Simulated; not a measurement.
# BiCl2Sm, PBE: a self-consistent calculation at fixed positions

Program: an electronic-structure code (development build), plane waves with its own PAW datasets. The cell is a known structure type with other elements put in, then strained and with its atoms displaced. It was generated, and needn't be a real material.

## Input

Lengths are in Å, energies in eV and positions fractional. Keys for the starting density, mixing and convergence are left out.

```yaml
crystal:
  lattice:
    - [-0.114946, 4.24077, 4.176486]
    - [3.903842, 0.075114, 3.986426]
    - [4.09286, 4.239727, -0.113904]
  atoms:
    - { symbol: Bi, position: [0.996866, 0.989755, 0.99538] }
    - { symbol: Cl, position: [0.247587, 0.255748, 0.244832] }
    - { symbol: Cl, position: [0.751245, 0.755618, 0.753463] }
    - { symbol: Sm, position: [0.492114, 0.498673, 0.489647] }
kpoints:
  mp_grid: { grid: [4, 4, 4], shift: [0.5, 0.0, 0.0] }
magnetization:
  spin_polarized: false
scf:
  occupations: { method: fermi_dirac }
  lower_state_search: "off"
hamiltonian:
  pseudopotentials: { kind: paw }
  xc: pbe
basis:
  ecutwfc: 420
```

## Result

- Free energy: -22798.3225 eV per cell, -5699.5806 eV per atom (its zero depends on the PAW datasets)
- Energy extrapolated to zero smearing: -22797.8085 eV per cell
- Valence electrons: 45
- k-points at the start of the run: 32
- Spin: not polarised

Electrons near each atom are the smooth valence density's integral over a sphere (radii in Å: Bi 1.40, Cl 1.28, Sm 1.40). The spheres may overlap, only waves up to 11 Å⁻¹ are summed, and the values aren't ionic charges.

| Atom | Electrons |
|---|---|
| Bi 1 | 12.65 |
| Cl 2 | 6.10 |
| Cl 3 | 6.10 |
| Sm 4 | 13.49 |

Long-wave Fourier components of the smooth valence density, as its integral over the cell times exp(-iG·r), in electrons:

| h k l | d, Å | Re | Im |
|---|---|---|---|
| 0 0 1 | 4.888 | -0.28 | -0.45 |
| 1 0 0 | 4.887 | -0.46 | -0.38 |
| 1 1 1 | 4.704 | -0.94 | -0.17 |
| 0 1 0 | 4.592 | -0.56 | 0.62 |
| 1 0 1 | 4.202 | 11.5 | 1.70 |
| 1 1 0 | 4.129 | 11.4 | 1.82 |
| 0 1 1 | 4.047 | 11.2 | 2.04 |
| 1 0 -1 | 3.004 | 23.5 | -0.22 |
| 2 1 1 | 2.974 | 23.2 | 2.36 |
| 1 1 2 | 2.943 | 22.8 | 2.54 |
| 0 1 -1 | 2.917 | 22.9 | -0.49 |
| 1 -1 0 | 2.888 | 22.6 | 0.28 |
| 1 2 1 | 2.788 | 21.5 | 1.95 |
| 2 1 0 | 2.551 | -1.16 | -0.15 |

This state isn't known to be the ground state.
